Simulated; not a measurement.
# Gd4Au2, a composed functional: a self-consistent calculation at fixed positions

Program: an electronic-structure code (development build), plane waves with its own PAW datasets. The cell is a known structure type with other elements put in, then strained and with its atoms displaced. It was generated, and needn't be a real material.

## Input

Lengths are in Å, energies in eV and positions fractional. Keys for the starting density, mixing and convergence are left out.

```yaml
crystal:
  lattice:
    - [-0.074265, -0.046491, 6.020903]
    - [3.715477, -3.637618, 2.993361]
    - [3.804051, 3.651927, -3.084761]
  atoms:
    - { symbol: Gd, position: [0.626142, 0.518567, 0.795227] }
    - { symbol: Gd, position: [0.182736, 0.135886, 0.512807] }
    - { symbol: Gd, position: [0.333791, 0.49573, 0.160884] }
    - { symbol: Gd, position: [0.836331, 0.817404, 0.521551] }
    - { symbol: Au, position: [0.27198, 0.949102, 0.97137] }
    - { symbol: Au, position: [0.784904, 0.979139, 0.006266] }
kpoints:
  mp_grid: { grid: [4, 4, 4], shift: [0.5, 0.0, 0.5] }
magnetization:
  spin_polarized: false
scf:
  occupations: { method: fermi_dirac }
  lower_state_search: "off"
hamiltonian:
  pseudopotentials: { kind: paw }
  xc: { exchange: { slater: 0.6, b88: 0.4 }, correlation: pbe }
basis:
  ecutwfc: 420
```

## Result

- Free energy: -62560.6896 eV per cell, -10426.7816 eV per atom (its zero depends on the PAW datasets)
- Energy extrapolated to zero smearing: -62559.0286 eV per cell
- Valence electrons: 110
- k-points at the start of the run: 32
- Spin: not polarised

Electrons near each atom are the smooth valence density's integral over a sphere (radii in Å: Gd 1.40, Au 1.40). The spheres may overlap, only waves up to 11 Å⁻¹ are summed, and the values aren't ionic charges.

| Atom | Electrons |
|---|---|
| Gd 1 | 15.87 |
| Gd 2 | 15.86 |
| Gd 3 | 15.85 |
| Gd 4 | 15.87 |
| Au 5 | 17.91 |
| Au 6 | 17.87 |

Long-wave Fourier components of the smooth valence density, as the integral over the cell of the density times exp(-iG·r), in electrons:

| h k l | d, Å | Re | Im |
|---|---|---|---|
| 0 0 1 | 5.225 | 14.6 | 7.09 |
| 0 1 0 | 5.206 | 17.7 | 10.8 |
| 1 0 -1 | 4.756 | -1.04 | -0.21 |
| 1 1 -1 | 4.665 | -0.02 | 3.67 |
| 1 1 0 | 4.644 | 5.66 | 0.23 |
| 1 0 0 | 4.594 | -2.65 | -3.12 |
| 0 1 1 | 3.759 | 0.25 | 6.28 |
| 0 1 -1 | 3.621 | 6.41 | 2.53 |
| 2 1 -1 | 3.010 | 18.9 | 9.00 |
| 1 0 -2 | 2.958 | 25.1 | -0.45 |
| 1 -1 -1 | 2.933 | -32.2 | 3.47 |
| 1 1 -2 | 2.901 | -32.3 | 0.77 |
| 1 2 0 | 2.897 | -24.8 | -3.68 |
| 1 1 1 | 2.886 | 34.6 | 4.82 |

This state isn't known to be the ground state. Spin polarisation was switched off, and a magnetic state may lie much lower.
